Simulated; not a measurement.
# O3Sn2Nb2, PBE with spin-orbit coupling: a self-consistent calculation at fixed positions

Program: an electronic-structure code (development build), plane waves with its own PAW datasets. The cell is a known structure type with other elements put in, at an estimated volume. It was generated, and needn't be a real material.

## Input

Lengths are in Å, energies in eV and positions fractional. Keys for the starting density, mixing and convergence are left out.

```yaml
crystal:
  lattice:
    - [2.660801, 1.536215, 4.234997]
    - [-2.660801, 1.536215, 4.234997]
    - [0.0, -3.072429, 4.234997]
  atoms:
    - { symbol: O, position: [0.0, 0.0, 0.5] }
    - { symbol: O, position: [0.5, 0.0, 0.0] }
    - { symbol: O, position: [0.0, 0.5, 0.0] }
    - { symbol: Sn, position: [0.24013, 0.24013, 0.24013] }
    - { symbol: Sn, position: [0.75987, 0.75987, 0.75987] }
    - { symbol: Nb, position: [0.0, 0.0, 0.0], spin: 1, spin_axis: [0.0, -0.58723, 0.80942] }
    - { symbol: Nb, position: [0.5, 0.5, 0.5], spin: 1, spin_axis: [0.0, -0.58723, 0.80942] }
kpoints:
  mp_grid: { grid: [4, 4, 4], shift: [0.0, 0.0, 0.0] }
magnetization:
  noncollinear: true
  spin_orbit: true
scf:
  occupations: { method: gaussian, width: 0.0213 }
hamiltonian:
  pseudopotentials: { kind: paw_fr }
  xc: pbe
total_charge: -2
basis:
  ecutwfc: 420
```

## Result

- Free energy: -22818.1913 eV per cell, -3259.7416 eV per atom (its zero depends on the PAW datasets)
- Energy extrapolated to zero smearing: -22818.1909 eV per cell
- Valence electrons: 74
- k-points at the start of the run: 24
- Spin: spinor wavefunctions
- Total spin moment of the cell: about (0.0, 0.6, 1.2) μB

Electrons near each atom are the smooth valence density's integral over a sphere (radii in Å: O 0.95, Sn 1.40, Nb 1.40). The spheres may overlap, only waves up to 11 Å⁻¹ are summed, and the values aren't ionic charges. The spin moments are the program's own, under a smooth weight round each atom that overlaps its neighbours', so an atom can show some of a neighbour's spin and they needn't add up to the total.

| Atom | Electrons | Spin moment (x, y, z), μB |
|---|---|---|
| O 1 | 6.06 | 0.00, 0.02, 0.04 |
| O 2 | 6.06 | 0.00, 0.02, 0.04 |
| O 3 | 6.06 | 0.00, 0.02, 0.04 |
| Sn 4 | 13.95 | 0.00, 0.00, 0.02 |
| Sn 5 | 13.95 | 0.00, 0.00, 0.02 |
| Nb 6 | 11.46 | 0.00, 0.15, 1.42 |
| Nb 7 | 11.44 | 0.00, 0.22, -0.74 |

Long-wave Fourier components of the smooth valence density, as its integral over the cell times exp(-iG·r), in electrons:

| h k l | d, Å | Re | Im |
|---|---|---|---|
| 0 0 1 | 4.332 | 6.30 | 0.00 |
| 0 1 0 | 4.332 | 6.30 | 0.00 |
| 1 0 0 | 4.332 | 6.30 | 0.00 |
| 1 1 1 | 4.235 | -18.7 | 0.00 |
| 1 1 0 | 3.730 | -7.08 | 0.00 |
| 0 1 1 | 3.730 | -7.08 | 0.00 |
| 1 0 1 | 3.730 | -7.08 | 0.00 |
| 0 1 -1 | 2.661 | 22.3 | 0.00 |
| 1 0 -1 | 2.661 | 22.3 | 0.00 |
| 1 -1 0 | 2.661 | 22.3 | 0.00 |
| 1 1 2 | 2.615 | 21.4 | 0.00 |
| 1 2 1 | 2.615 | 21.4 | 0.00 |
| 2 1 1 | 2.615 | 21.4 | 0.00 |
| 1 1 -1 | 2.267 | -9.99 | 0.00 |

This state isn't known to be the ground state.
